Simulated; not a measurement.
# Co2Li2As2, a composed functional: a self-consistent calculation at fixed positions

Program: an electronic-structure code (development build), plane waves with its own PAW datasets. The cell is a known structure type with other elements put in, at an estimated volume. It was generated, and needn't be a real material.

## Input

Lengths are in Å, energies in eV and positions fractional. Keys for the starting density, mixing and convergence are left out.

```yaml
crystal:
  lattice:
    - [3.731652, 0.0, 0.0]
    - [0.0, 3.731652, 0.0]
    - [0.0, 0.0, 6.274432]
  atoms:
    - { symbol: Co, position: [0.0, 0.0, 0.0] }
    - { symbol: Co, position: [0.5, 0.5, 0.0] }
    - { symbol: Li, position: [0.5, 0.0, 0.76] }
    - { symbol: Li, position: [0.0, 0.5, 0.24] }
    - { symbol: As, position: [0.5, 0.0, 0.24] }
    - { symbol: As, position: [0.0, 0.5, 0.76] }
kpoints:
  mp_grid: { grid: [5, 5, 3], shift: [0.0, 0.0, 0.0] }
magnetization:
  spin_polarized: false
scf:
  occupations: { method: gaussian, width: 0.0529 }
  lower_state_search: "off"
hamiltonian:
  pseudopotentials: { kind: paw }
  xc:
    exchange: { pbe: { weight: 1.0, kappa: 0.806, mu: 0.1507 } }
    correlation: lda
basis:
  ecutwfc: 420
```

## Result

- Free energy: -20386.7060 eV per cell, -3397.7843 eV per atom (its zero depends on the PAW datasets)
- Energy extrapolated to zero smearing: -20386.7010 eV per cell
- Valence electrons: 70
- k-points at the start of the run: 12
- Spin: not polarised

Electrons near each atom are the smooth valence density's integral over a sphere (radii in Å: Co 1.39, Li 1.40, As 1.40). The spheres may overlap, only waves up to 11 Å⁻¹ are summed, and the values aren't ionic charges.

| Atom | Electrons |
|---|---|
| Co 1 | 17.11 |
| Co 2 | 17.11 |
| Li 3 | 3.21 |
| Li 4 | 3.21 |
| As 5 | 14.31 |
| As 6 | 14.31 |

Long-wave Fourier components of the smooth valence density, as its integral over the cell times exp(-iG·r), in electrons:

| h k l | d, Å | Re | Im |
|---|---|---|---|
| 0 0 1 | 6.274 | 33.6 | 0.00 |
| 0 1 1 | 3.207 | 0.00 | -17.1 |
| 0 1 -1 | 3.207 | 0.00 | 17.1 |
| 1 0 1 | 3.207 | 0.00 | 17.1 |
| 1 0 -1 | 3.207 | 0.00 | -17.1 |
| 0 0 2 | 3.137 | 1.46 | 0.00 |
| 1 1 0 | 2.639 | 1.71 | 0.00 |
| 1 -1 0 | 2.639 | 1.71 | 0.00 |
| 1 1 1 | 2.432 | 21.0 | 0.00 |
| 1 1 -1 | 2.432 | 21.0 | 0.00 |
| 1 -1 1 | 2.432 | 21.0 | 0.00 |
| 1 -1 -1 | 2.432 | 21.0 | 0.00 |
| 0 1 2 | 2.401 | 0.00 | -1.58 |
| 0 1 -2 | 2.401 | 0.00 | 1.58 |

This state isn't known to be the ground state.
